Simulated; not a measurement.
# Cu2CaS2, a composed functional: a self-consistent calculation at fixed positions

Program: an electronic-structure code (development build), plane waves with its own PAW datasets. The cell is strained, with displaced atoms. It was generated, and needn't be a real material.

## Input

Lengths are in Å, energies in eV and positions fractional. Keys for the starting density, mixing and convergence are left out.

```yaml
crystal:
  lattice:
    - [2.002772, 3.465889, 0.005809]
    - [-2.006344, 3.467951, 0.007853]
    - [-0.003384, 0.01306, 6.649686]
  atoms:
    - { symbol: Cu, position: [0.331835, 0.293228, 0.36523], spin: 1.0 }
    - { symbol: Cu, position: [0.581816, 0.646817, 0.637853], spin: 1.0 }
    - { symbol: Ca, position: [0.999319, 0.929314, 0.992411] }
    - { symbol: S, position: [0.39349, 0.265711, 0.742207] }
    - { symbol: S, position: [0.64396, 0.600529, 0.27753] }
kpoints:
  mp_grid: { grid: [3, 3, 2], shift: [0, 0, 0] }
magnetization:
  spin_polarized: true
scf:
  occupations: { method: fermi_dirac }
hamiltonian:
  pseudopotentials: { kind: paw }
  xc:
    exchange: pbe
    correlation: pbe
    exx: [{ coeff: 0.2, omega: 0.708 }, { coeff: 0.129 }]
basis:
  ecutwfc: 420
```

## Result

The hybrid ran on the mesh above. Its free energy and density were then corrected to a 5×5×3 mesh, by adding the change that a PBE run showed between the two meshes.

- Free energy: -16876.2748 eV per cell, -3375.2550 eV per atom (its zero depends on the PAW datasets)
- Valence electrons: 60
- k-points at the start of the run: 10
- Spin: collinear, with every site's spin moment under 0.01 μB

Electrons near each atom are the smooth valence density's integral over a sphere (radii in Å: Cu 1.40, Ca 1.40, S 1.32). The spheres may overlap, only waves up to 11 Å⁻¹ are summed, and the values aren't ionic charges.

| Atom | Electrons |
|---|---|
| Cu 1 | 18.57 |
| Cu 2 | 18.73 |
| Ca 3 | 8.40 |
| S 4 | 5.58 |
| S 5 | 5.49 |

Long-wave Fourier components of the smooth valence density, as its integral over the cell times exp(-iG·r), in electrons:

| h k l | d, Å | Re | Im |
|---|---|---|---|
| 0 0 1 | 6.650 | -16.0 | 0.69 |
| 0 1 0 | 3.472 | -10.9 | -1.26 |
| 1 0 0 | 3.469 | -19.5 | -5.30 |
| 1 1 0 | 3.467 | -4.87 | -2.14 |
| 0 0 2 | 3.325 | -4.40 | 1.45 |
| 0 1 1 | 3.082 | -1.47 | 2.45 |
| 1 1 1 | 3.079 | 24.6 | 13.4 |
| 1 0 1 | 3.077 | 7.84 | -1.01 |
| 1 0 -1 | 3.074 | 30.5 | 8.12 |
| 0 1 -1 | 3.074 | 29.3 | 5.73 |
| 1 1 -1 | 3.069 | -3.04 | -2.63 |
| 0 1 2 | 2.405 | 29.3 | 6.80 |
| 1 1 2 | 2.404 | -15.7 | -7.33 |
| 1 0 2 | 2.402 | 26.4 | 5.23 |

This state isn't known to be the ground state.
